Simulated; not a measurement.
# Ho2Si4Co2, PBE: a self-consistent calculation at fixed positions

Program: an electronic-structure code (development build), plane waves with its own PAW datasets. The cell is strained, with displaced atoms. It was generated, and needn't be a real material.

## Input

Lengths are in Å, energies in eV and positions fractional. Keys for the starting density, mixing and convergence are left out.

```yaml
crystal:
  lattice:
    - [3.945324, -0.004261, 0.019017]
    - [1.98136, -7.914165, -0.039967]
    - [-0.018833, -0.024004, -3.737947]
  atoms:
    - { symbol: Ho, position: [0.11163, 0.77641, 0.745004] }
    - { symbol: Ho, position: [0.896604, 0.218175, 0.219839] }
    - { symbol: Si, position: [0.266424, 0.489593, 0.258592] }
    - { symbol: Si, position: [0.770057, 0.514094, 0.735764] }
    - { symbol: Si, position: [0.460151, 0.08789, 0.749652] }
    - { symbol: Si, position: [0.535452, 0.913549, 0.271458] }
    - { symbol: Co, position: [0.671128, 0.640087, 0.231882] }
    - { symbol: Co, position: [0.336135, 0.359901, 0.739173] }
kpoints:
  mp_grid: { grid: [5, 3, 5], shift: [0.0, 0.0, 0.5] }
magnetization:
  spin_polarized: false
scf:
  occupations: { method: fermi_dirac }
  lower_state_search: "off"
hamiltonian:
  pseudopotentials: { kind: paw }
  xc: pbe
basis:
  ecutwfc: 420
```

## Result

- Free energy: -35434.1050 eV per cell, -4429.2631 eV per atom (its zero depends on the PAW datasets)
- Energy extrapolated to zero smearing: -35433.4401 eV per cell
- Valence electrons: 92
- k-points at the start of the run: 38
- Spin: not polarised

Electrons near each atom are the smooth valence density's integral over a sphere (radii in Å: Ho 1.40, Si 1.40, Co 1.39). The spheres may overlap, only waves up to 11 Å⁻¹ are summed, and the values aren't ionic charges.

| Atom | Electrons |
|---|---|
| Ho 1 | 19.14 |
| Ho 2 | 19.13 |
| Si 3 | 4.26 |
| Si 4 | 4.25 |
| Si 5 | 3.85 |
| Si 6 | 3.82 |
| Co 7 | 17.71 |
| Co 8 | 17.69 |

Long-wave Fourier components of the smooth valence density, as its integral over the cell times exp(-iG·r), in electrons:

| h k l | d, Å | Re | Im |
|---|---|---|---|
| 0 1 0 | 7.912 | -14.5 | 0.17 |
| 0 2 0 | 3.956 | -29.6 | -1.13 |
| 1 1 0 | 3.830 | 9.91 | 0.03 |
| 1 0 0 | 3.826 | 6.95 | -0.38 |
| 0 0 1 | 3.738 | 2.55 | 0.34 |
| 0 1 1 | 3.396 | -6.53 | -1.87 |
| 0 1 -1 | 3.363 | 6.71 | -0.93 |
| 1 2 0 | 3.163 | 9.22 | -0.74 |
| 1 -1 0 | 3.156 | 10.8 | -0.06 |
| 0 2 1 | 2.734 | -32.9 | -3.87 |
| 0 2 -1 | 2.700 | 28.5 | -2.76 |
| 1 0 -1 | 2.691 | -33.4 | 4.06 |
| 1 1 -1 | 2.684 | 38.6 | -4.35 |
| 1 1 1 | 2.666 | -35.7 | -3.20 |

This state isn't known to be the ground state.
